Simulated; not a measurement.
# Yb2B2O6, PBE: a self-consistent calculation at fixed positions

Program: an electronic-structure code (development build), plane waves with its own PAW datasets. The cell matches entry 7209473 of the Crystallography Open Database, at 1.043 times its volume per atom.

## Input

Lengths are in Å, energies in eV and positions fractional. Keys for the starting density, mixing and convergence are left out.

```yaml
crystal:
  lattice:
    - [2.495561, 4.322438, 0.0]
    - [-2.495561, 4.322438, 0.0]
    - [0.0, -2.881625, 5.512447]
  atoms:
    - { symbol: Yb, position: [0.0, 0.0, 0.0] }
    - { symbol: Yb, position: [0.5, 0.5, 0.5] }
    - { symbol: B, position: [0.25, 0.25, 0.75] }
    - { symbol: B, position: [0.75, 0.75, 0.25] }
    - { symbol: O, position: [0.5301, 0.25, 0.75] }
    - { symbol: O, position: [0.9699, 0.5301, 0.75] }
    - { symbol: O, position: [0.25, 0.9699, 0.75] }
    - { symbol: O, position: [0.4699, 0.75, 0.25] }
    - { symbol: O, position: [0.0301, 0.4699, 0.25] }
    - { symbol: O, position: [0.75, 0.0301, 0.25] }
kpoints:
  mp_grid: { grid: [4, 4, 3], shift: [0.5, 0.5, 0.0] }
magnetization:
  spin_polarized: false
scf:
  occupations: { method: fermi_dirac }
  lower_state_search: "off"
hamiltonian:
  pseudopotentials: { kind: paw }
  xc: pbe
basis:
  ecutwfc: 420
```

## Result

- Free energy: -31319.2845 eV per cell, -3131.9285 eV per atom (its zero depends on the PAW datasets)
- Energy extrapolated to zero smearing: -31319.0235 eV per cell
- Valence electrons: 90
- k-points at the start of the run: 16
- Spin: not polarised

Electrons near each atom are the smooth valence density's integral over a sphere (radii in Å: Yb 1.40, B 1.15, O 0.95). The spheres may overlap, only waves up to 11 Å⁻¹ are summed, and the values aren't ionic charges.

| Atom | Electrons |
|---|---|
| Yb 1 | 22.04 |
| Yb 2 | 22.04 |
| B 3 | 5.07 |
| B 4 | 5.07 |
| O 5 | 5.86 |
| O 6 | 5.86 |
| O 7 | 5.86 |
| O 8 | 5.86 |
| O 9 | 5.86 |
| O 10 | 5.86 |

Long-wave Fourier components of the smooth valence density, as its integral over the cell times exp(-iG·r), in electrons:

| h k l | d, Å | Re | Im |
|---|---|---|---|
| 1 1 0 | 3.831 | 27.3 | 0.00 |
| 0 1 -1 | 3.831 | 27.3 | 0.00 |
| 1 0 -1 | 3.831 | 27.3 | 0.00 |
| 0 1 1 | 2.988 | 40.5 | 0.00 |
| 1 0 1 | 2.988 | 40.5 | 0.00 |
| 1 1 -2 | 2.988 | 40.5 | 0.00 |
| 0 0 2 | 2.756 | 3.23 | 0.00 |
| 1 2 -1 | 2.496 | 20.2 | 0.00 |
| 2 1 -1 | 2.496 | 20.2 | 0.00 |
| 1 -1 0 | 2.496 | 20.2 | 0.00 |
| 1 2 0 | 2.273 | 16.8 | 0.00 |
| 1 2 -2 | 2.273 | -16.8 | 0.00 |
| 1 -1 1 | 2.273 | 16.8 | 0.00 |
| 1 -1 -1 | 2.273 | -16.8 | 0.00 |

This state isn't known to be the ground state.
